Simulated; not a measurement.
# As4Ag2Nd2, PBE: a self-consistent calculation at fixed positions

Program: an electronic-structure code (development build), plane waves with its own PAW datasets. The cell is strained, with displaced atoms. It was generated, and needn't be a real material.

## Input

Lengths are in Å, energies in eV and positions fractional. Keys for the starting density, mixing and convergence are left out.

```yaml
crystal:
  lattice:
    - [3.842513, 0.021561, -0.072549]
    - [0.021773, 3.854677, -0.063302]
    - [-0.189889, -0.164069, 10.410509]
  atoms:
    - { symbol: As, position: [0.195566, 0.21371, 0.195849] }
    - { symbol: As, position: [0.802178, 0.715097, 0.825774] }
    - { symbol: Ag, position: [0.267725, 0.702416, 0.000447] }
    - { symbol: Ag, position: [0.738028, 0.296974, 0.973687] }
    - { symbol: Nd, position: [0.342555, 0.217832, 0.718465], spin: 3.0 }
    - { symbol: Nd, position: [0.788395, 0.770572, 0.26511], spin: -3.0 }
    - { symbol: As, position: [0.319237, 0.790292, 0.501098] }
    - { symbol: As, position: [0.747202, 0.218921, 0.478838] }
kpoints:
  mp_grid: { grid: [5, 5, 2], shift: [0.0, 0.5, 0.5] }
magnetization:
  spin_polarized: true
scf:
  occupations: { method: fermi_dirac, width: 0.0301 }
hamiltonian:
  pseudopotentials: { kind: paw }
  xc: pbe
basis:
  ecutwfc: 420
```

## Result

- Free energy: -49270.3181 eV per cell, -6158.7898 eV per atom (its zero depends on the PAW datasets)
- Energy extrapolated to zero smearing: -49270.3157 eV per cell
- Valence electrons: 126
- k-points at the start of the run: 25
- Spin: collinear
- Total spin moment of the cell: about 0.1 μB

Electrons near each atom are the smooth valence density's integral over a sphere (radii in Å: As 1.40, Ag 1.40, Nd 1.40). The spheres may overlap, only waves up to 11 Å⁻¹ are summed, and the values aren't ionic charges. The spin moments are the program's own, from other spheres that don't overlap.

| Atom | Electrons | Spin moment, μB |
|---|---|---|
| As 1 | 14.36 | 0.04 |
| As 2 | 14.54 | -0.03 |
| Ag 3 | 18.36 | 0.00 |
| Ag 4 | 18.48 | 0.00 |
| Nd 5 | 11.70 | 3.04 |
| Nd 6 | 11.83 | -2.90 |
| As 7 | 14.22 | 0.00 |
| As 8 | 14.21 | 0.00 |

Long-wave Fourier components of the smooth valence density, as its integral over the cell times exp(-iG·r), in electrons:

| h k l | d, Å | Re | Im |
|---|---|---|---|
| 0 0 1 | 10.401 | 15.2 | 0.15 |
| 0 0 2 | 5.200 | 19.4 | 8.76 |
| 0 1 0 | 3.853 | -0.51 | -0.01 |
| 1 0 0 | 3.840 | -2.83 | 2.34 |
| 0 1 -1 | 3.651 | -10.4 | 7.42 |
| 1 0 -1 | 3.647 | 11.8 | 7.73 |
| 0 1 1 | 3.576 | -17.6 | -2.61 |
| 1 0 1 | 3.560 | -0.09 | -5.96 |
| 0 0 3 | 3.467 | -8.72 | 7.77 |
| 1 0 -2 | 3.145 | 15.2 | -1.49 |
| 0 1 -2 | 3.144 | 6.05 | 6.80 |
| 0 1 2 | 3.050 | -16.8 | -1.99 |
| 1 0 2 | 3.036 | -33.7 | 2.45 |
| 1 1 0 | 2.734 | 11.6 | -4.28 |

This state isn't known to be the ground state. An open f shell has many self-consistent states, and a run often ends in a higher one.
